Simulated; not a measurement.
# C3Mo2Ho2, PBE +U: a self-consistent calculation at fixed positions

Program: an electronic-structure code (development build), plane waves with its own PAW datasets. The cell matches entry 1521828 of the Crystallography Open Database, at 0.997 times its volume per atom.

## Input

Lengths are in Å, energies in eV and positions fractional. Keys for the starting density, mixing and convergence are left out.

```yaml
crystal:
  lattice:
    - [5.80303852, 1.65873182, 0.0]
    - [5.80303852, -1.65873182, 0.0]
    - [2.08255945, 0.0, -5.25913355]
  atoms:
    - { symbol: C, position: [0.7501, 0.7501, 0.7278], spin: 0.0 }
    - { symbol: C, position: [0.2499, 0.2499, 0.2722], spin: 0.0 }
    - { symbol: C, position: [0.0, 0.0, 0.0], spin: 0.0 }
    - { symbol: Mo, position: [0.1511, 0.1511, 0.6689], spin: 2.0 }
    - { symbol: Mo, position: [0.8489, 0.8489, 0.3311], spin: 2.0 }
    - { symbol: Ho, position: [0.3902, 0.3902, 0.8301], spin: 4.0 }
    - { symbol: Ho, position: [0.6098, 0.6098, 0.1699], spin: 4.0 }
kpoints:
  mp_grid: { grid: [6, 6, 4], shift: [0.5, 0.5, 0.5] }
magnetization:
  spin_polarized: true
scf:
  occupations: { method: fermi_dirac }
hamiltonian:
  pseudopotentials: { kind: paw }
  xc: pbe
  hubbard:
    projectors: all-electron-ortho-atomic
    sites:
      - { species: Ho, l: f, u_eff: 4.18 }
      - { species: Mo, l: d, u_eff: 2.86 }
basis:
  ecutwfc: 420
```

## Result

- Free energy: -33297.5975 eV per cell, -4756.7996 eV per atom (its zero depends on the PAW datasets)
- Energy extrapolated to zero smearing: -33297.5547 eV per cell
- Valence electrons: 82
- k-points at the start of the run: 72 (the crystal's symmetry wasn't imposed)
- Spin: collinear
- Total spin moment of the cell: about 8.0 μB

Electrons near each atom are the smooth valence density's integral over a sphere (radii in Å: C 1.06, Mo 1.40, Ho 1.40). The spheres may overlap, only waves up to 11 Å⁻¹ are summed, and the values aren't ionic charges. The spin moments are the program's own, from other spheres that don't overlap.

| Atom | Electrons | Spin moment, μB |
|---|---|---|
| C 1 | 3.93 | -0.01 |
| C 2 | 3.93 | -0.01 |
| C 3 | 3.94 | -0.01 |
| Mo 4 | 13.05 | -0.05 |
| Mo 5 | 13.05 | -0.05 |
| Ho 6 | 18.98 | 3.97 |
| Ho 7 | 18.98 | 3.97 |

Long-wave Fourier components of the smooth valence density, as its integral over the cell times exp(-iG·r), in electrons:

| h k l | d, Å | Re | Im |
|---|---|---|---|
| 1 1 0 | 5.395 | -4.01 | 0.00 |
| 0 0 1 | 5.259 | 8.58 | 0.00 |
| 1 1 1 | 4.737 | -0.86 | 0.00 |
| 1 1 -1 | 3.220 | 19.0 | 0.00 |
| 0 1 0 | 3.171 | -9.44 | 0.00 |
| 1 0 0 | 3.171 | -9.44 | 0.00 |
| 2 2 1 | 2.867 | -20.6 | 0.00 |
| 0 1 1 | 2.856 | 8.77 | 0.00 |
| 1 0 1 | 2.856 | 8.77 | 0.00 |
| 1 1 2 | 2.805 | -26.3 | 0.00 |
| 2 2 0 | 2.698 | -27.4 | 0.00 |
| 0 0 2 | 2.630 | -21.7 | 0.00 |
| 0 1 -1 | 2.594 | -29.3 | 0.00 |
| 1 0 -1 | 2.594 | -29.3 | 0.00 |

This state isn't known to be the ground state. An open f shell has many self-consistent states, and a run often ends in a higher one.
